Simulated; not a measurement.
# KTmSe2, a composed functional: a self-consistent calculation at fixed positions

Program: an electronic-structure code (development build), plane waves with its own PAW datasets. The cell is a known structure type with other elements put in, then strained and with its atoms displaced. It was generated, and needn't be a real material.

## Input

Lengths are in Å, energies in eV and positions fractional. Keys for the starting density, mixing and convergence are left out.

```yaml
crystal:
  lattice:
    - [2.033418, 3.525275, -0.039002]
    - [-2.07768, 3.55083, -0.015908]
    - [-0.027531, -2.41675, 7.375424]
  atoms:
    - { symbol: K, position: [0.053923, 0.945748, 0.989825] }
    - { symbol: Tm, position: [0.509479, 0.485229, 0.49218] }
    - { symbol: Se, position: [0.262097, 0.238245, 0.700381] }
    - { symbol: Se, position: [0.764723, 0.824943, 0.32793] }
kpoints:
  mp_grid: { grid: [5, 5, 3], shift: [0.5, 0.5, 0.0] }
magnetization:
  spin_polarized: false
scf:
  occupations: { method: gaussian, width: 0.0541 }
  lower_state_search: "off"
hamiltonian:
  pseudopotentials: { kind: paw }
  xc:
    exchange: { pbe: { weight: 1.0, kappa: 0.964, mu: 0.2772 } }
    correlation: { pbe: { weight: 1.0, beta: 0.0602 } }
basis:
  ecutwfc: 420
```

## Result

- Free energy: -25560.2469 eV per cell, -6390.0617 eV per atom (its zero depends on the PAW datasets)
- Energy extrapolated to zero smearing: -25560.2317 eV per cell
- Valence electrons: 64
- k-points at the start of the run: 38
- Spin: not polarised

Electrons near each atom are the smooth valence density's integral over a sphere (radii in Å: K 1.40, Tm 1.40, Se 1.40). The spheres may overlap, only waves up to 11 Å⁻¹ are summed, and the values aren't ionic charges.

| Atom | Electrons |
|---|---|
| K 1 | 7.88 |
| Tm 2 | 21.03 |
| Se 3 | 15.14 |
| Se 4 | 15.26 |

Long-wave Fourier components of the smooth valence density, as its integral over the cell times exp(-iG·r), in electrons:

| h k l | d, Å | Re | Im |
|---|---|---|---|
| 0 0 1 | 7.356 | -24.9 | 0.53 |
| 0 0 2 | 3.678 | 6.27 | 5.52 |
| 0 1 0 | 3.529 | -5.21 | -0.95 |
| 1 1 -1 | 3.502 | -8.49 | -0.66 |
| 1 0 0 | 3.481 | -11.4 | -0.89 |
| 0 1 -1 | 3.398 | -1.11 | 4.86 |
| 1 0 -1 | 3.384 | 0.03 | -4.13 |
| 1 1 0 | 3.353 | 0.60 | 6.88 |
| 0 1 1 | 3.002 | 36.7 | -0.67 |
| 1 1 -2 | 2.999 | 39.7 | -3.63 |
| 1 0 1 | 2.953 | 40.0 | -4.96 |
| 1 0 -2 | 2.783 | 4.07 | 1.64 |
| 0 1 -2 | 2.775 | 0.00 | 0.84 |
| 1 1 1 | 2.739 | 1.80 | -5.65 |

This state isn't known to be the ground state.
